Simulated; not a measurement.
# Yb2Fe4Si4, r2SCAN +U: a self-consistent calculation at fixed positions

Program: an electronic-structure code (development build), plane waves with its own PAW datasets. The cell is a known structure type with other elements put in, at an estimated volume. It was generated, and needn't be a real material.

## Input

Lengths are in Å, energies in eV and positions fractional. Keys for the starting density, mixing and convergence are left out.

```yaml
crystal:
  lattice:
    - [3.96754542, 3.96754542, 0.0]
    - [5.95131764, 1.98377221, -4.78225734]
    - [1.98377221, 5.95131764, -4.78225734]
  atoms:
    - { symbol: Yb, position: [0.0, 0.0, 0.0], spin: 1.0 }
    - { symbol: Yb, position: [0.5, 0.5, 0.5], spin: -1.0 }
    - { symbol: Fe, position: [0.25, 0.0, 0.5], spin: 4.0 }
    - { symbol: Fe, position: [0.75, 0.5, 0.0], spin: -4.0 }
    - { symbol: Fe, position: [0.25, 0.5, 0.0], spin: 4.0 }
    - { symbol: Fe, position: [0.75, 0.0, 0.5], spin: -4.0 }
    - { symbol: Si, position: [0.25, 0.125, 0.125], spin: 0.0 }
    - { symbol: Si, position: [0.75, 0.625, 0.625], spin: 0.0 }
    - { symbol: Si, position: [0.25, 0.375, 0.375], spin: 0.0 }
    - { symbol: Si, position: [0.75, 0.875, 0.875], spin: 0.0 }
kpoints:
  mp_grid: { grid: [5, 4, 4], shift: [0.5, 0.0, 0.0] }
magnetization:
  spin_polarized: true
scf:
  occupations: { method: fermi_dirac }
hamiltonian:
  pseudopotentials: { kind: paw }
  xc: r2scan
  hubbard:
    projectors: all-electron-ortho-atomic
    sites:
      - { species: Fe, l: d, u: 1.92, j: 0.66 }
      - { species: Yb, l: f, u: 3.9, j: 0.85 }
basis:
  ecutwfc: 500
```

## Result

- Free energy: -48111.5858 eV per cell, -4811.1586 eV per atom (its zero depends on the PAW datasets)
- Energy extrapolated to zero smearing: -48111.4795 eV per cell
- Valence electrons: 128
- k-points at the start of the run: 42 (the crystal's symmetry wasn't imposed)
- Spin: collinear
- Total spin moment of the cell: about -0.4 μB

Electrons near each atom are the smooth valence density's integral over a sphere (radii in Å: Yb 1.40, Fe 1.40, Si 1.40). The spheres may overlap, only waves up to 11 Å⁻¹ are summed, and the values aren't ionic charges. The spin moments are the program's own, from other spheres that don't overlap.

| Atom | Electrons | Spin moment, μB |
|---|---|---|
| Yb 1 | 22.18 | 0.00 |
| Yb 2 | 22.09 | -0.46 |
| Fe 3 | 16.02 | 2.37 |
| Fe 4 | 16.02 | -2.37 |
| Fe 5 | 16.02 | 2.37 |
| Fe 6 | 16.02 | -2.37 |
| Si 7 | 3.92 | 0.00 |
| Si 8 | 3.92 | 0.00 |
| Si 9 | 3.92 | 0.00 |
| Si 10 | 3.92 | 0.00 |

Long-wave Fourier components of the smooth valence density, as its integral over the cell times exp(-iG·r), in electrons:

| h k l | d, Å | Re | Im |
|---|---|---|---|
| 1 1 1 | 5.611 | 0.05 | 0.00 |
| 0 0 1 | 4.840 | 0.06 | -0.04 |
| 0 1 0 | 4.840 | 0.06 | 0.04 |
| 0 1 1 | 4.782 | -15.1 | 0.00 |
| 1 0 1 | 3.665 | 31.6 | 0.00 |
| 1 1 0 | 3.665 | 31.6 | 0.00 |
| 1 1 2 | 3.665 | 31.6 | 0.00 |
| 1 2 1 | 3.665 | 31.6 | 0.00 |
| 1 0 0 | 3.640 | 0.08 | 0.00 |
| 1 2 2 | 3.640 | 0.08 | 0.00 |
| 0 1 -1 | 2.805 | -8.82 | 0.00 |
| 2 2 2 | 2.805 | -8.88 | 0.00 |
| 0 1 2 | 2.772 | 0.09 | 0.06 |
| 0 2 1 | 2.772 | 0.09 | -0.06 |

A later search on this cell and these settings reached a lower state, so the state above isn't the ground state.
